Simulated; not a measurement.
# Eu2Re2O12Ba4, PBE: a self-consistent calculation at fixed positions

Program: an electronic-structure code (development build), plane waves with its own PAW datasets. The cell is a slab in vacuum. It was generated, and needn't be a real material.

## Input

Lengths are in Å, energies in eV and positions fractional. Keys for the starting density, mixing and convergence are left out.

```yaml
crystal:
  lattice:
    - [5.797279, 0.0, 0.0]
    - [2.781679, -5.222966, 0.0]
    - [0.0, 0.0, 18.944531]
  atoms:
    - { symbol: Eu, position: [0.557341, 0.533854, 0.029757] }
    - { symbol: Eu, position: [0.928899, 0.887356, 0.287979] }
    - { symbol: Re, position: [0.289701, 0.156769, 0.177559] }
    - { symbol: Re, position: [0.609713, 0.546202, 0.434295] }
    - { symbol: O, position: [0.419836, 0.385973, 0.104059] }
    - { symbol: O, position: [0.823444, 0.685593, 0.362059] }
    - { symbol: O, position: [0.559723, 0.071403, 0.239532] }
    - { symbol: O, position: [0.984108, 0.374314, 0.487222] }
    - { symbol: O, position: [0.067224, 0.086753, 0.232643] }
    - { symbol: O, position: [0.444652, 0.390693, 0.505842] }
    - { symbol: O, position: [0.893662, 0.352179, 0.102617] }
    - { symbol: O, position: [0.279237, 0.697891, 0.363695] }
    - { symbol: O, position: [0.095201, 0.500869, 0.221433] }
    - { symbol: O, position: [0.468685, 0.852724, 0.500615] }
    - { symbol: O, position: [0.415947, 0.86236, 0.095634] }
    - { symbol: O, position: [0.798555, 0.203182, 0.369661] }
    - { symbol: Ba, position: [0.588927, 0.543812, 0.238432] }
    - { symbol: Ba, position: [0.99402, 0.880706, 0.499898] }
    - { symbol: Ba, position: [0.844867, 0.870909, 0.098132] }
    - { symbol: Ba, position: [0.276046, 0.15187, 0.363241] }
kpoints:
  mp_grid: { grid: [4, 4, 1], shift: [0.5, 0.0, 0.0] }
magnetization:
  spin_polarized: false
scf:
  occupations: { method: fermi_dirac }
  lower_state_search: "off"
hamiltonian:
  pseudopotentials: { kind: paw }
  xc: pbe
basis:
  ecutwfc: 420
```

## Result

- Free energy: -69873.3682 eV per cell, -3493.6684 eV per atom (its zero depends on the PAW datasets)
- Energy extrapolated to zero smearing: -69872.5537 eV per cell
- Valence electrons: 176
- k-points at the start of the run: 8
- Spin: not polarised

Electrons near each atom are the smooth valence density's integral over a sphere (radii in Å: Eu 1.40, Re 1.40, O 0.95, Ba 1.40). The spheres may overlap, only waves up to 11 Å⁻¹ are summed, and the values aren't ionic charges.

| Atom | Electrons |
|---|---|
| Eu 1 | 15.19 |
| Eu 2 | 15.36 |
| Re 3 | 14.18 |
| Re 4 | 13.34 |
| O 5 | 5.64 |
| O 6 | 5.61 |
| O 7 | 5.82 |
| O 8 | 5.47 |
| O 9 | 5.83 |
| O 10 | 5.44 |
| O 11 | 5.55 |
| O 12 | 5.61 |
| O 13 | 5.65 |
| O 14 | 5.51 |
| O 15 | 5.64 |
| O 16 | 5.62 |
| Ba 17 | 7.38 |
| Ba 18 | 7.32 |
| Ba 19 | 7.40 |
| Ba 20 | 7.40 |

Long-wave Fourier components of the smooth valence density, as the integral over the cell of the density times exp(-iG·r), in electrons:

| h k l | d, Å | Re | Im |
|---|---|---|---|
| 0 0 1 | 18.945 | -15.3 | -103 |
| 0 0 2 | 9.472 | 6.98 | -3.32 |
| 0 0 3 | 6.315 | -14.0 | -21.1 |
| 0 1 0 | 5.223 | -8.02 | 3.53 |
| 1 0 0 | 5.117 | -11.6 | 6.17 |
| 0 1 1 | 5.035 | -4.86 | -14.7 |
| 0 1 -1 | 5.035 | -1.19 | 0.52 |
| 1 1 0 | 5.021 | 11.9 | -12.1 |
| 1 0 1 | 4.940 | -11.2 | -6.63 |
| 1 0 -1 | 4.940 | -11.7 | 0.36 |
| 1 1 1 | 4.853 | -3.40 | 0.03 |
| 1 1 -1 | 4.853 | -2.75 | -3.02 |
| 0 0 4 | 4.736 | 15.7 | -6.87 |
| 0 1 2 | 4.574 | -41.9 | 6.17 |

This state isn't known to be the ground state. Spin polarisation was switched off, and a magnetic state may lie much lower.
